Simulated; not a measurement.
# C4O4, PBE: a self-consistent calculation at fixed positions

Program: an electronic-structure code (development build), plane waves with its own PAW datasets. The cell is strained, with displaced atoms. It was generated, and needn't be a real material.

## Input

Lengths are in Å, energies in eV and positions fractional. Keys for the starting density, mixing and convergence are left out.

```yaml
crystal:
  lattice:
    - [5.57607732, -0.00014642, -0.00054242]
    - [-0.00014642, 5.57427824, 0.00081135]
    - [-0.00054242, 0.00081135, 5.57206527]
  atoms:
    - { symbol: C, position: [0.95928993, 0.94546901, 0.94988364] }
    - { symbol: C, position: [0.56136588, 0.05101053, 0.45603185] }
    - { symbol: C, position: [0.46542103, 0.55707105, 0.06508727] }
    - { symbol: C, position: [0.05541473, 0.46521135, 0.53271347] }
    - { symbol: O, position: [0.06972027, 0.05815364, 0.08702213] }
    - { symbol: O, position: [0.43341995, 0.92298218, 0.58294558] }
    - { symbol: O, position: [0.55245603, 0.41621154, 0.92110267] }
    - { symbol: O, position: [0.92306396, 0.57152055, 0.42912788] }
kpoints:
  mp_grid: { grid: [3, 3, 3], shift: [0.5, 0.5, 0.5] }
magnetization:
  spin_polarized: false
scf:
  occupations: { method: fermi_dirac, width: 0.0929 }
  lower_state_search: "off"
hamiltonian:
  pseudopotentials: { kind: paw }
  xc: pbe
basis:
  ecutwfc: 420
```

## Result

- Free energy: -3265.5615 eV per cell, -408.1952 eV per atom (its zero depends on the PAW datasets)
- Energy extrapolated to zero smearing: -3265.5615 eV per cell
- Valence electrons: 40
- k-points at the start of the run: 14
- Spin: not polarised

Electrons near each atom are the smooth valence density's integral over a sphere (radii in Å: C 1.06, O 0.95). The spheres may overlap, only waves up to 11 Å⁻¹ are summed, and the values aren't ionic charges.

| Atom | Electrons |
|---|---|
| C 1 | 4.54 |
| C 2 | 4.19 |
| C 3 | 4.24 |
| C 4 | 4.87 |
| O 5 | 5.92 |
| O 6 | 5.80 |
| O 7 | 5.81 |
| O 8 | 6.04 |

Long-wave Fourier components of the smooth valence density, as its integral over the cell times exp(-iG·r), in electrons:

| h k l | d, Å | Re | Im |
|---|---|---|---|
| 1 0 0 | 5.576 | -0.37 | -0.01 |
| 0 1 0 | 5.574 | 0.22 | 0.71 |
| 0 0 1 | 5.572 | -0.49 | -0.34 |
| 1 -1 0 | 3.942 | 0.31 | -4.73 |
| 1 1 0 | 3.942 | 0.43 | -3.28 |
| 1 0 -1 | 3.942 | -0.54 | 4.87 |
| 0 1 1 | 3.941 | 0.73 | -4.18 |
| 1 0 1 | 3.941 | -0.18 | -6.11 |
| 0 1 -1 | 3.940 | 0.68 | -4.58 |
| 1 -1 -1 | 3.219 | 20.6 | 0.94 |
| 1 1 1 | 3.218 | 20.1 | 0.94 |
| 1 1 -1 | 3.218 | 21.4 | -0.12 |
| 1 -1 1 | 3.218 | 20.8 | -2.39 |
| 2 0 0 | 2.788 | 17.2 | -0.06 |

This state isn't known to be the ground state.
